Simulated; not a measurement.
# Ni4P8Ge, r2SCAN: a self-consistent calculation at fixed positions

Program: an electronic-structure code (development build), plane waves with its own PAW datasets. The cell is a crystal's, with a point defect. It was generated, and needn't be a real material.

## Input

Lengths are in Å, energies in eV and positions fractional. Keys for the starting density, mixing and convergence are left out.

```yaml
crystal:
  lattice:
    - [3.74306, 5.810389, 5.040985]
    - [3.340537, -2.93681, 0.022375]
    - [2.913332, 0.035215, -5.091107]
  atoms:
    - { symbol: Ni, position: [0.23822, 0.989802, 0.27004], spin: 2.0 }
    - { symbol: Ni, position: [0.742714, 0.028469, 0.760428], spin: 2.0 }
    - { symbol: Ni, position: [0.007328, 0.523668, 0.516388], spin: 2.0 }
    - { symbol: Ni, position: [0.488595, 0.478944, 0.983044], spin: 2.0 }
    - { symbol: P, position: [0.146352, 0.047688, 0.818668] }
    - { symbol: P, position: [0.666313, 0.074542, 0.338896] }
    - { symbol: P, position: [0.456077, 0.69021, 0.287371] }
    - { symbol: P, position: [0.955449, 0.699063, 0.781956] }
    - { symbol: P, position: [0.347111, 0.868967, 0.670647] }
    - { symbol: P, position: [0.850836, 0.941509, 0.168076] }
    - { symbol: P, position: [0.059763, 0.326941, 0.203844] }
    - { symbol: P, position: [0.552133, 0.320362, 0.701332] }
    - { symbol: Ge, position: [0.693334, 0.481239, 0.460094] }
kpoints:
  mp_grid: { grid: [3, 4, 4], shift: [0.0, 0.5, 0.5] }
magnetization:
  spin_polarized: true
scf:
  occupations: { method: methfessel_paxton, width: 0.1017 }
hamiltonian:
  pseudopotentials: { kind: paw }
  xc: r2scan
total_charge: -1
basis:
  ecutwfc: 500
```

## Result

- Free energy: -33743.0909 eV per cell, -2595.6224 eV per atom (its zero depends on the PAW datasets)
- Energy extrapolated to zero smearing: -33743.0900 eV per cell
- Valence electrons: 127
- k-points at the start of the run: 24
- Spin: collinear, with every site's spin moment under 0.01 μB

Electrons near each atom are the smooth valence density's integral over a sphere (radii in Å: Ni 1.38, P 1.39, Ge 1.40). The spheres may overlap, only waves up to 11 Å⁻¹ are summed, and the values aren't ionic charges.

| Atom | Electrons |
|---|---|
| Ni 1 | 18.08 |
| Ni 2 | 18.49 |
| Ni 3 | 17.94 |
| Ni 4 | 17.94 |
| P 5 | 4.70 |
| P 6 | 5.13 |
| P 7 | 4.93 |
| P 8 | 4.97 |
| P 9 | 4.75 |
| P 10 | 4.80 |
| P 11 | 4.73 |
| P 12 | 5.40 |
| Ge 13 | 14.36 |

Long-wave Fourier components of the smooth valence density, as its integral over the cell times exp(-iG·r), in electrons:

| h k l | d, Å | Re | Im |
|---|---|---|---|
| 1 0 0 | 8.186 | -3.59 | 10.3 |
| 0 0 1 | 5.263 | -13.2 | 0.82 |
| 1 0 -1 | 5.089 | 2.14 | -7.69 |
| 0 1 0 | 4.141 | -5.75 | -1.62 |
| 2 0 0 | 4.093 | -3.32 | -10.8 |
| 0 1 1 | 4.001 | 12.0 | -4.07 |
| 1 0 1 | 3.970 | -43.9 | -8.57 |
| 1 -1 -1 | 3.945 | 49.1 | 18.1 |
| 2 0 -1 | 3.754 | 11.5 | 5.15 |
| 1 -1 0 | 3.714 | -0.84 | -12.4 |
| 1 1 0 | 3.677 | 10.7 | -3.30 |
| 1 1 1 | 3.323 | -7.80 | 11.6 |
| 2 -1 -1 | 3.230 | -11.8 | -0.76 |
| 2 -1 0 | 2.929 | -43.2 | -0.69 |

This state isn't known to be the ground state.
